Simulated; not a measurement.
# Ge2Y2Au2, a composed functional: a self-consistent calculation at fixed positions

Program: an electronic-structure code (development build), plane waves with its own PAW datasets. The cell is a known structure type with other elements put in, then strained and with its atoms displaced. It was generated, and needn't be a real material.

## Input

Lengths are in Å, energies in eV and positions fractional. Keys for the starting density, mixing and convergence are left out.

```yaml
crystal:
  lattice:
    - [4.194201, 0.006372, -0.015067]
    - [-2.091582, 3.688957, -0.009055]
    - [-0.026515, -0.033708, 7.402325]
  atoms:
    - { symbol: Ge, position: [0.322254, 0.686227, 0.770122] }
    - { symbol: Ge, position: [0.645007, 0.301722, 0.279454] }
    - { symbol: "Y", position: [0.974269, 0.979064, 0.996651] }
    - { symbol: "Y", position: [0.011421, 0.061793, 0.507143] }
    - { symbol: Au, position: [0.321283, 0.653635, 0.218588] }
    - { symbol: Au, position: [0.681499, 0.309433, 0.74658] }
kpoints:
  mp_grid: { grid: [5, 5, 3], shift: [0.0, 0.0, 0.0] }
magnetization:
  spin_polarized: false
scf:
  occupations: { method: fermi_dirac, width: 0.0917 }
  lower_state_search: "off"
hamiltonian:
  pseudopotentials: { kind: paw }
  xc: { exchange: rpbe, correlation: pbe }
basis:
  ecutwfc: 420
```

## Result

- Free energy: -42642.5492 eV per cell, -7107.0915 eV per atom (its zero depends on the PAW datasets)
- Energy extrapolated to zero smearing: -42642.5282 eV per cell
- Valence electrons: 88
- k-points at the start of the run: 38
- Spin: not polarised

Electrons near each atom are the smooth valence density's integral over a sphere (radii in Å: Ge 1.40, Y 1.40, Au 1.40). The spheres may overlap, only waves up to 11 Å⁻¹ are summed, and the values aren't ionic charges.

| Atom | Electrons |
|---|---|
| Ge 1 | 13.53 |
| Ge 2 | 13.38 |
| Y 3 | 8.98 |
| Y 4 | 8.98 |
| Au 5 | 18.20 |
| Au 6 | 18.26 |

Long-wave Fourier components of the smooth valence density, as the integral over the cell of the density times exp(-iG·r), in electrons:

| h k l | d, Å | Re | Im |
|---|---|---|---|
| 0 0 1 | 7.402 | 2.30 | 1.05 |
| 0 0 2 | 3.701 | -33.8 | 0.48 |
| 0 1 0 | 3.692 | -8.01 | -3.41 |
| 1 0 0 | 3.651 | -10.1 | -0.50 |
| 1 -1 0 | 3.642 | -16.7 | 3.41 |
| 0 1 -1 | 3.316 | -4.04 | 6.27 |
| 0 1 1 | 3.292 | 2.35 | 10.4 |
| 1 0 -1 | 3.289 | 5.19 | -6.00 |
| 1 -1 -1 | 3.270 | -4.22 | 6.63 |
| 1 -1 1 | 3.266 | 3.17 | -0.07 |
| 1 0 1 | 3.261 | -5.93 | -1.61 |
| 0 1 -2 | 2.626 | 19.9 | 0.28 |
| 1 0 -2 | 2.613 | 29.6 | 2.13 |
| 0 1 2 | 2.602 | 27.0 | 0.88 |

This state isn't known to be the ground state.
